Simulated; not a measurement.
# SnB2O6Mg, a composed functional: a self-consistent calculation at fixed positions

Program: an electronic-structure code (development build), plane waves with its own PAW datasets. The cell matches entry 1510753 of the Crystallography Open Database, at 1.033 times its volume per atom.

## Input

Lengths are in Å, energies in eV and positions fractional. Keys for the starting density, mixing and convergence are left out.

```yaml
crystal:
  lattice:
    - [2.378948, 4.120457, 0.0]
    - [-2.378948, 4.120457, 0.0]
    - [-2.378948, 1.373482, 5.030481]
  atoms:
    - { symbol: Sn, position: [0.5, 0.0, 0.5] }
    - { symbol: B, position: [0.27, 0.46, 0.81] }
    - { symbol: B, position: [0.73, 0.54, 0.19] }
    - { symbol: O, position: [0.524, 0.243, 0.735] }
    - { symbol: O, position: [0.233, 0.789, 0.735] }
    - { symbol: O, position: [0.978, 0.498, 0.735] }
    - { symbol: O, position: [0.476, 0.757, 0.265] }
    - { symbol: O, position: [0.767, 0.211, 0.265] }
    - { symbol: O, position: [0.022, 0.502, 0.265] }
    - { symbol: Mg, position: [0.0, 0.0, 0.0] }
kpoints:
  mp_grid: { grid: [5, 5, 4], shift: [0.0, 0.5, 0.0] }
magnetization:
  spin_polarized: false
scf:
  occupations: { method: fermi_dirac }
  lower_state_search: "off"
hamiltonian:
  pseudopotentials: { kind: paw }
  xc: { exchange: pbe, correlation: vwn5 }
basis:
  ecutwfc: 420
```

## Result

- Free energy: -11795.3608 eV per cell, -1179.5361 eV per atom (its zero depends on the PAW datasets)
- Energy extrapolated to zero smearing: -11795.3608 eV per cell
- Valence electrons: 66
- k-points at the start of the run: 51
- Spin: not polarised

Electrons near each atom are the smooth valence density's integral over a sphere (radii in Å: Sn 1.40, B 1.15, O 0.95, Mg 1.40). The spheres may overlap, only waves up to 11 Å⁻¹ are summed, and the values aren't ionic charges.

| Atom | Electrons |
|---|---|
| Sn 1 | 12.28 |
| B 2 | 5.63 |
| B 3 | 5.63 |
| O 4 | 5.94 |
| O 5 | 5.94 |
| O 6 | 5.94 |
| O 7 | 5.94 |
| O 8 | 5.94 |
| O 9 | 5.94 |
| Mg 10 | 9.27 |

Long-wave Fourier components of the smooth valence density, as its integral over the cell times exp(-iG·r), in electrons:

| h k l | d, Å | Re | Im |
|---|---|---|---|
| 0 0 1 | 5.030 | -4.14 | 0.00 |
| 0 1 1 | 3.975 | -1.04 | 0.00 |
| 1 0 0 | 3.975 | -1.04 | 0.00 |
| 1 1 0 | 3.975 | -1.04 | 0.00 |
| 1 0 -1 | 3.616 | 6.75 | 0.00 |
| 1 1 1 | 3.616 | 6.75 | 0.00 |
| 0 1 0 | 3.616 | 6.75 | 0.00 |
| 0 1 2 | 2.783 | 22.2 | 0.00 |
| 1 0 1 | 2.783 | 22.2 | 0.00 |
| 1 1 -1 | 2.783 | 22.2 | 0.00 |
| 0 0 2 | 2.515 | -11.6 | 0.00 |
| 0 1 -1 | 2.435 | -0.91 | 0.00 |
| 1 0 -2 | 2.435 | -0.91 | 0.00 |
| 1 1 2 | 2.435 | -0.91 | 0.00 |

This state isn't known to be the ground state.
